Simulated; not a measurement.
# Mo4Zn4O16Ru, a composed functional: a self-consistent calculation at fixed positions

Program: an electronic-structure code (development build), plane waves with its own PAW datasets. The cell is a crystal's, with a point defect. It was generated, and needn't be a real material.

## Input

Lengths are in Å, energies in eV and positions fractional. Keys for the starting density, mixing and convergence are left out.

```yaml
crystal:
  lattice:
    - [9.790075, -0.055377, -0.099199]
    - [-0.033818, 5.83455, 0.036569]
    - [-0.079384, 0.031359, 5.057381]
  atoms:
    - { symbol: Mo, position: [0.002673, 0.8111, 0.251498] }
    - { symbol: Mo, position: [0.497713, 0.811836, 0.270794] }
    - { symbol: Mo, position: [0.999919, 0.187477, 0.749921] }
    - { symbol: Mo, position: [0.502386, 0.187999, 0.758049] }
    - { symbol: Zn, position: [0.254686, 0.687845, 0.728345] }
    - { symbol: Zn, position: [0.751677, 0.701708, 0.749773] }
    - { symbol: Zn, position: [0.253558, 0.305462, 0.248078] }
    - { symbol: Zn, position: [0.752092, 0.32925, 0.249795] }
    - { symbol: O, position: [0.130422, 0.644223, 0.386972] }
    - { symbol: O, position: [0.629138, 0.61332, 0.415149] }
    - { symbol: O, position: [0.378868, 0.62446, 0.10425] }
    - { symbol: O, position: [0.879105, 0.630387, 0.106118] }
    - { symbol: O, position: [0.374346, 0.394971, 0.610871] }
    - { symbol: O, position: [0.875121, 0.376091, 0.598802] }
    - { symbol: O, position: [0.123418, 0.375631, 0.905336] }
    - { symbol: O, position: [0.63016, 0.380307, 0.90531] }
    - { symbol: O, position: [0.391766, 0.904134, 0.546147] }
    - { symbol: O, position: [0.898845, 0.902907, 0.547813] }
    - { symbol: O, position: [0.102681, 0.89716, 0.934473] }
    - { symbol: O, position: [0.610294, 0.881053, 0.959508] }
    - { symbol: O, position: [0.104072, 0.116287, 0.444113] }
    - { symbol: O, position: [0.609638, 0.105539, 0.432132] }
    - { symbol: O, position: [0.391462, 0.107989, 0.04832] }
    - { symbol: O, position: [0.887297, 0.109191, 0.044666] }
    - { symbol: Ru, position: [0.748104, 0.063447, 0.727113] }
kpoints:
  mp_grid: { grid: [2, 3, 4], shift: [0.5, 0.0, 0.0] }
magnetization:
  spin_polarized: false
scf:
  occupations: { method: gaussian, width: 0.2617 }
  lower_state_search: "off"
hamiltonian:
  pseudopotentials: { kind: paw }
  xc: { exchange: { rpbe: 0.22, pbe: 0.78 }, correlation: vwn5 }
basis:
  ecutwfc: 420
```

## Result

- Free energy: -48573.8439 eV per cell, -1942.9538 eV per atom (its zero depends on the PAW datasets)
- Energy extrapolated to zero smearing: -48573.6888 eV per cell
- Valence electrons: 216
- k-points at the start of the run: 12
- Spin: not polarised

Electrons near each atom are the smooth valence density's integral over a sphere (radii in Å: Mo 1.40, Zn 1.40, O 0.95, Ru 1.40). The spheres may overlap, only waves up to 11 Å⁻¹ are summed, and the values aren't ionic charges.

| Atom | Electrons |
|---|---|
| Mo 1 | 13.98 |
| Mo 2 | 13.59 |
| Mo 3 | 13.85 |
| Mo 4 | 13.46 |
| Zn 5 | 11.10 |
| Zn 6 | 11.76 |
| Zn 7 | 11.10 |
| Zn 8 | 11.25 |
| O 9 | 5.82 |
| O 10 | 5.71 |
| O 11 | 5.72 |
| O 12 | 5.80 |
| O 13 | 5.69 |
| O 14 | 5.79 |
| O 15 | 5.73 |
| O 16 | 5.75 |
| O 17 | 5.79 |
| O 18 | 5.85 |
| O 19 | 5.72 |
| O 20 | 5.77 |
| O 21 | 5.74 |
| O 22 | 5.81 |
| O 23 | 5.73 |
| O 24 | 5.80 |
| Ru 25 | 15.89 |

Long-wave Fourier components of the smooth valence density, as the integral over the cell of the density times exp(-iG·r), in electrons:

| h k l | d, Å | Re | Im |
|---|---|---|---|
| 1 0 0 | 9.787 | 0.00 | 15.3 |
| 0 1 0 | 5.834 | 17.3 | -4.37 |
| 0 0 1 | 5.056 | -3.67 | 12.2 |
| 1 -1 0 | 5.036 | -3.80 | 11.5 |
| 1 1 0 | 4.987 | 6.19 | 10.8 |
| 2 0 0 | 4.893 | -1.69 | 0.86 |
| 1 0 -1 | 4.540 | 13.4 | -0.50 |
| 1 0 1 | 4.446 | -11.9 | -0.25 |
| 0 1 1 | 3.844 | 11.1 | 8.94 |
| 0 1 -1 | 3.798 | -14.0 | -13.7 |
| 2 -1 0 | 3.770 | 24.2 | -4.88 |
| 2 1 0 | 3.729 | 24.1 | 3.48 |
| 1 -1 -1 | 3.611 | 14.9 | -0.24 |
| 2 0 -1 | 3.562 | 2.31 | 10.5 |

This state isn't known to be the ground state.
